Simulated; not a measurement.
# OsMo3, a composed functional: a self-consistent calculation at fixed positions

Program: an electronic-structure code (development build), plane waves with its own PAW datasets. The cell is a known structure type with other elements put in, at an estimated volume. It was generated, and needn't be a real material.

## Input

Lengths are in Å, energies in eV and positions fractional. Keys for the starting density, mixing and convergence are left out.

```yaml
crystal:
  lattice:
    - [4.240836, 0.0, 0.0]
    - [0.0, 4.240836, 0.0]
    - [0.0, 0.0, 4.240836]
  atoms:
    - { symbol: Os, position: [0.0, 0.0, 0.0] }
    - { symbol: Mo, position: [0.0, 0.5, 0.5] }
    - { symbol: Mo, position: [0.5, 0.0, 0.5] }
    - { symbol: Mo, position: [0.5, 0.5, 0.0] }
kpoints:
  mp_grid: { grid: [3, 3, 3], shift: [0, 0, 0] }
magnetization:
  spin_polarized: false
scf:
  occupations: { method: fermi_dirac }
hamiltonian:
  pseudopotentials: { kind: paw }
  xc:
    exchange: pbe
    correlation: pbe
    exx: { coeff: 0.319, omega: 0.237 }
basis:
  ecutwfc: 420
```

## Result

The hybrid ran on the mesh above. Its free energy and density were then corrected to a 4×4×4 mesh, by adding the change that a PBE run showed between the two meshes.

- Free energy: -26257.6883 eV per cell, -6564.4221 eV per atom (its zero depends on the PAW datasets)
- Valence electrons: 58
- k-points at the start of the run: 4
- Spin: not polarised

Electrons near each atom are the smooth valence density's integral over a sphere (radii in Å: Os 1.40, Mo 1.40). The spheres may overlap, only waves up to 11 Å⁻¹ are summed, and the values aren't ionic charges.

| Atom | Electrons |
|---|---|
| Os 1 | 14.53 |
| Mo 2 | 12.31 |
| Mo 3 | 12.31 |
| Mo 4 | 12.31 |

Long-wave Fourier components of the smooth valence density, as its integral over the cell times exp(-iG·r), in electrons:

| h k l | d, Å | Re | Im |
|---|---|---|---|
| 0 0 1 | 4.241 | 1.73 | 0.00 |
| 0 1 0 | 4.241 | 1.73 | 0.00 |
| 1 0 0 | 4.241 | 1.73 | 0.00 |
| 0 1 1 | 2.999 | 1.44 | 0.00 |
| 0 1 -1 | 2.999 | 1.44 | 0.00 |
| 1 0 1 | 2.999 | 1.44 | 0.00 |
| 1 0 -1 | 2.999 | 1.44 | 0.00 |
| 1 1 0 | 2.999 | 1.44 | 0.00 |
| 1 -1 0 | 2.999 | 1.44 | 0.00 |
| 1 1 1 | 2.448 | 24.7 | 0.00 |
| 1 1 -1 | 2.448 | 24.7 | 0.00 |
| 1 -1 1 | 2.448 | 24.7 | 0.00 |
| 1 -1 -1 | 2.448 | 24.7 | 0.00 |
| 0 0 2 | 2.120 | 19.7 | 0.00 |

This state isn't known to be the ground state.
